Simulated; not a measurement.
# Ta2Se4, r2SCAN: a self-consistent calculation at fixed positions

Program: an electronic-structure code (development build), plane waves with its own PAW datasets. The cell is a known structure type with other elements put in, at an estimated volume, with no exact symmetry. It was generated, and needn't be a real material.

## Input

Lengths are in Å, energies in eV and positions fractional. Keys for the starting density, mixing and convergence are left out.

```yaml
crystal:
  lattice:
    - [3.5553294, 0.00072112, -0.01836213]
    - [-1.7770398, 3.13730283, -0.06215474]
    - [-0.06689669, -0.30009673, 13.08031843]
  atoms:
    - { symbol: Ta, position: [0.99794, 0.998815, 0.248471] }
    - { symbol: Ta, position: [0.997121, 0.993703, 0.751764] }
    - { symbol: Se, position: [0.342558, 0.66651, 0.384115] }
    - { symbol: Se, position: [0.68063, 0.335969, 0.882055] }
    - { symbol: Se, position: [0.328649, 0.663008, 0.116973] }
    - { symbol: Se, position: [0.666463, 0.335939, 0.614933] }
kpoints:
  mp_grid: { grid: [6, 6, 2], shift: [0.5, 0.0, 0.0] }
magnetization:
  spin_polarized: false
scf:
  occupations: { method: cold, width: 0.0384 }
  lower_state_search: "off"
hamiltonian:
  pseudopotentials: { kind: paw }
  xc: r2scan
basis:
  ecutwfc: 500
```

## Result

- Free energy: -41805.9719 eV per cell, -6967.6620 eV per atom (its zero depends on the PAW datasets)
- Energy extrapolated to zero smearing: -41805.9721 eV per cell
- Valence electrons: 90
- k-points at the start of the run: 36
- Spin: not polarised

Electrons near each atom are the smooth valence density's integral over a sphere (radii in Å: Ta 1.40, Se 1.40). The spheres may overlap, only waves up to 11 Å⁻¹ are summed, and the values aren't ionic charges.

| Atom | Electrons |
|---|---|
| Ta 1 | 10.90 |
| Ta 2 | 10.91 |
| Se 3 | 15.03 |
| Se 4 | 15.08 |
| Se 5 | 15.07 |
| Se 6 | 15.02 |

Long-wave Fourier components of the smooth valence density, as the integral over the cell of the density times exp(-iG·r), in electrons:

| h k l | d, Å | Re | Im |
|---|---|---|---|
| 0 0 2 | 6.535 | -15.6 | 0.07 |
| 0 0 3 | 4.356 | -1.37 | -0.01 |
| 0 0 4 | 3.267 | -30.7 | -0.58 |
| 0 1 0 | 3.135 | -9.34 | 0.37 |
| 1 0 0 | 3.093 | -8.23 | 0.83 |
| 1 -1 0 | 3.093 | -8.79 | 0.49 |
| 0 1 -1 | 3.081 | -25.2 | 0.05 |
| 1 0 -1 | 3.031 | 27.1 | -0.84 |
| 1 -1 1 | 3.019 | 24.6 | -0.48 |
| 0 1 1 | 3.018 | 25.0 | -0.08 |
| 1 -1 -1 | 3.000 | -26.2 | 0.87 |
| 1 0 1 | 2.989 | -23.9 | 0.63 |
| 0 1 -2 | 2.878 | -14.5 | -0.49 |
| 1 0 -2 | 2.830 | -13.2 | -0.19 |

This state isn't known to be the ground state.
